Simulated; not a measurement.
# Ca3V2O8, r2SCAN: a self-consistent calculation at fixed positions

Program: an electronic-structure code (development build), plane waves with its own PAW datasets. The cell is strained, with displaced atoms. It was generated, and needn't be a real material.

## Input

Lengths are in Å, energies in eV and positions fractional. Keys for the starting density, mixing and convergence are left out.

```yaml
crystal:
  lattice:
    - [4.78279528, 2.62136118, 0.02589007]
    - [4.86484615, -2.76742966, -0.08175613]
    - [3.23319524, -0.17329827, -6.35247594]
  atoms:
    - { symbol: Ca, position: [0.99854959, 0.00119457, 0.99959488] }
    - { symbol: Ca, position: [0.80063473, 0.79736855, 0.60045797] }
    - { symbol: Ca, position: [0.19913389, 0.19876076, 0.39767913] }
    - { symbol: V, position: [0.59424637, 0.5898584, 0.21780791] }
    - { symbol: V, position: [0.40602933, 0.41102729, 0.78325972] }
    - { symbol: O, position: [0.73732618, 0.7337598, 0.29159515] }
    - { symbol: O, position: [0.26585876, 0.2676144, 0.70610032] }
    - { symbol: O, position: [0.669476, 0.67513776, 0.95747115] }
    - { symbol: O, position: [0.32626702, 0.32437811, 0.04252683] }
    - { symbol: O, position: [0.78320293, 0.25291282, 0.69430055] }
    - { symbol: O, position: [0.75623419, 0.21461233, 0.30290179] }
    - { symbol: O, position: [0.21250418, 0.7521157, 0.30593191] }
    - { symbol: O, position: [0.24655849, 0.78772514, 0.69703684] }
kpoints:
  mp_grid: { grid: [4, 4, 3], shift: [0.0, 0.0, 0.0] }
magnetization:
  spin_polarized: false
scf:
  occupations: { method: fermi_dirac, width: 0.0243 }
  lower_state_search: "off"
hamiltonian:
  pseudopotentials: { kind: paw }
  xc: r2scan
basis:
  ecutwfc: 500
```

## Result

- Free energy: -15866.6063 eV per cell, -1220.5082 eV per atom (its zero depends on the PAW datasets)
- Energy extrapolated to zero smearing: -15866.6063 eV per cell
- Valence electrons: 104
- k-points at the start of the run: 26
- Spin: not polarised

Electrons near each atom are the smooth valence density's integral over a sphere (radii in Å: Ca 1.40, V 1.40, O 0.95). The spheres may overlap, only waves up to 11 Å⁻¹ are summed, and the values aren't ionic charges.

| Atom | Electrons |
|---|---|
| Ca 1 | 8.42 |
| Ca 2 | 8.45 |
| Ca 3 | 8.45 |
| V 4 | 15.04 |
| V 5 | 15.11 |
| O 6 | 5.78 |
| O 7 | 5.77 |
| O 8 | 5.79 |
| O 9 | 5.80 |
| O 10 | 5.76 |
| O 11 | 5.77 |
| O 12 | 5.75 |
| O 13 | 5.77 |

Long-wave Fourier components of the smooth valence density, as its integral over the cell times exp(-iG·r), in electrons:

| h k l | d, Å | Re | Im |
|---|---|---|---|
| 0 0 1 | 6.330 | -0.11 | -0.09 |
| 1 1 1 | 4.682 | -10.6 | 0.20 |
| 0 1 0 | 4.578 | -9.06 | 0.03 |
| 1 0 0 | 4.541 | -8.35 | 0.04 |
| 0 1 1 | 4.324 | 5.34 | -0.36 |
| 1 1 0 | 4.286 | 8.03 | -0.30 |
| 1 0 1 | 4.121 | 5.45 | -0.37 |
| 1 1 2 | 3.396 | -11.8 | 0.44 |
| 1 0 -1 | 3.370 | -15.0 | 0.32 |
| 0 1 -1 | 3.299 | -13.9 | 0.13 |
| 0 0 2 | 3.165 | -20.8 | 0.06 |
| 0 1 2 | 3.027 | 19.6 | 0.13 |
| 1 1 -1 | 2.973 | 20.1 | -0.04 |
| 1 0 2 | 2.897 | 18.9 | 0.08 |

This state isn't known to be the ground state.
